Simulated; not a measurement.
# I2Sb2Se4Mn2, a composed functional +U: a self-consistent calculation at fixed positions

Program: an electronic-structure code (development build), plane waves with its own PAW datasets. The cell is a slab in vacuum. It was generated, and needn't be a real material.

## Input

Lengths are in Å, energies in eV and positions fractional. Keys for the starting density, mixing and convergence are left out.

```yaml
crystal:
  lattice:
    - [9.80061, 0.0, 0.0]
    - [-0.03074, 3.922776, 0.0]
    - [0.0, 0.0, 22.39330396]
  atoms:
    - { symbol: I, position: [0.927362, 0.117337, 0.53371002] }
    - { symbol: I, position: [0.063801, 0.547682, 0.40639867] }
    - { symbol: Sb, position: [0.335394, 0.018946, 0.49305749] }
    - { symbol: Sb, position: [0.707491, 0.529802, 0.45056191] }
    - { symbol: Se, position: [0.722368, 0.071233, 0.37957775] }
    - { symbol: Se, position: [0.299043, 0.582423, 0.5771687] }
    - { symbol: Se, position: [0.586407, 0.085762, 0.54345624] }
    - { symbol: Se, position: [0.440757, 0.511, 0.41669289] }
    - { symbol: Mn, position: [0.508722, 0.507049, 0.62042225], spin: 4.5 }
    - { symbol: Mn, position: [0.001693, 0.601407, 0.62041557], spin: 4.5 }
kpoints:
  mp_grid: { grid: [2, 5, 1], shift: [0.0, 0.0, 0.0] }
magnetization:
  spin_polarized: true
scf:
  occupations: { method: fermi_dirac }
hamiltonian:
  pseudopotentials: { kind: paw }
  xc: { exchange: r2scan, correlation: pbe }
  hubbard:
    projectors: all-electron-ortho-atomic
    sites: [{ species: Mn, l: d, u_eff: 5.81 }]
efield:
  axis: 3
  dipole_correction: true
basis:
  ecutwfc: 500
```

## Result

- Free energy: -57768.2095 eV per cell, -5776.8209 eV per atom (its zero depends on the PAW datasets)
- Energy extrapolated to zero smearing: -57768.1324 eV per cell
- Valence electrons: 158
- k-points at the start of the run: 6
- Spin: collinear
- Total spin moment of the cell: about 10.6 μB

Electrons near each atom are the smooth valence density's integral over a sphere (radii in Å: I 1.40, Sb 1.40, Se 1.40, Mn 1.40). The spheres may overlap, only waves up to 11 Å⁻¹ are summed, and the values aren't ionic charges. The spin moments are the program's own, from other spheres that don't overlap.

| Atom | Electrons | Spin moment, μB |
|---|---|---|
| I 1 | 15.14 | 0.02 |
| I 2 | 15.00 | -0.16 |
| Sb 3 | 12.90 | -0.01 |
| Sb 4 | 13.04 | 0.00 |
| Se 5 | 15.09 | -0.05 |
| Se 6 | 15.25 | -0.05 |
| Se 7 | 15.12 | -0.03 |
| Se 8 | 14.96 | -0.04 |
| Mn 9 | 13.87 | 4.35 |
| Mn 10 | 13.53 | 4.91 |

Long-wave Fourier components of the smooth valence density, as its integral over the cell times exp(-iG·r), in electrons:

| h k l | d, Å | Re | Im |
|---|---|---|---|
| 0 0 1 | 22.393 | -136 | 2.15 |
| 0 0 2 | 11.197 | 79.3 | -2.85 |
| 1 0 0 | 9.800 | -16.3 | 5.64 |
| 1 0 1 | 8.978 | 25.6 | -4.20 |
| 1 0 -1 | 8.978 | 4.83 | -3.30 |
| 0 0 3 | 7.464 | -15.4 | 2.22 |
| 1 0 2 | 7.374 | -27.4 | 0.27 |
| 1 0 -2 | 7.374 | 2.98 | -0.91 |
| 1 0 3 | 5.938 | 20.0 | 2.95 |
| 1 0 -3 | 5.938 | -4.43 | 3.18 |
| 0 0 4 | 5.598 | -30.0 | -1.88 |
| 2 0 0 | 4.900 | 19.6 | 4.16 |
| 1 0 4 | 4.861 | -6.53 | -3.03 |
| 1 0 -4 | 4.861 | 0.88 | -0.78 |

This state isn't known to be the ground state.
